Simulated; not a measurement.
# BiNaF6, a composed functional: a self-consistent calculation at fixed positions

Program: an electronic-structure code (development build), plane waves with its own PAW datasets. The cell is disordered. It was generated, and needn't be a real material.

## Input

Lengths are in Å, energies in eV and positions fractional. Keys for the starting density, mixing and convergence are left out.

```yaml
crystal:
  lattice:
    - [5.798612, 0.453109, -0.791049]
    - [-1.161473, 5.073196, -1.076001]
    - [-0.445401, -0.948934, 5.078002]
  atoms:
    - { symbol: Bi, position: [0.687675, 0.625097, 0.306488] }
    - { symbol: Na, position: [0.079972, 0.276515, 0.85461] }
    - { symbol: F, position: [0.849943, 0.140283, 0.245] }
    - { symbol: F, position: [0.337848, 0.356252, 0.460057] }
    - { symbol: F, position: [0.538251, 0.718615, 0.800171] }
    - { symbol: F, position: [0.90923, 0.788446, 0.952349] }
    - { symbol: F, position: [0.492351, 0.055799, 0.229274] }
    - { symbol: F, position: [0.168474, 0.682034, 0.583402] }
kpoints:
  mp_grid: { grid: [3, 4, 4], shift: [0.5, 0.5, 0.0] }
magnetization:
  spin_polarized: false
scf:
  occupations: { method: fermi_dirac }
  lower_state_search: "off"
hamiltonian:
  pseudopotentials: { kind: paw }
  xc: { exchange: b88, correlation: lyp }
basis:
  ecutwfc: 420
```

## Result

- Free energy: -18770.5818 eV per cell, -2346.3227 eV per atom (its zero depends on the PAW datasets)
- Energy extrapolated to zero smearing: -18770.4611 eV per cell
- Valence electrons: 66
- k-points at the start of the run: 24
- Spin: not polarised

Electrons near each atom are the smooth valence density's integral over a sphere (radii in Å: Bi 1.40, Na 1.40, F 0.96). The spheres may overlap, only waves up to 11 Å⁻¹ are summed, and the values aren't ionic charges.

| Atom | Electrons |
|---|---|
| Bi 1 | 12.17 |
| Na 2 | 8.05 |
| F 3 | 6.54 |
| F 4 | 6.47 |
| F 5 | 6.50 |
| F 6 | 6.53 |
| F 7 | 6.49 |
| F 8 | 6.50 |

Long-wave Fourier components of the smooth valence density, as the integral over the cell of the density times exp(-iG·r), in electrons:

| h k l | d, Å | Re | Im |
|---|---|---|---|
| 1 0 0 | 5.576 | -1.21 | 5.68 |
| 0 1 0 | 4.852 | -5.11 | 6.48 |
| 0 0 1 | 4.637 | -1.73 | -7.22 |
| 0 1 -1 | 4.305 | 15.9 | 5.32 |
| 1 0 -1 | 4.224 | -7.08 | -1.11 |
| 1 -1 0 | 4.129 | 11.3 | 8.07 |
| 1 1 -1 | 3.547 | -6.51 | -7.00 |
| 1 1 0 | 3.322 | -7.97 | -1.62 |
| 1 -1 1 | 3.283 | -5.92 | 3.01 |
| 1 0 1 | 3.142 | 20.3 | 15.7 |
| 1 -1 -1 | 2.917 | 9.67 | 1.77 |
| 0 1 1 | 2.840 | 2.05 | -4.77 |
| 2 0 0 | 2.788 | 3.82 | -2.68 |
| 2 0 -1 | 2.774 | 3.28 | -6.42 |

This state isn't known to be the ground state.
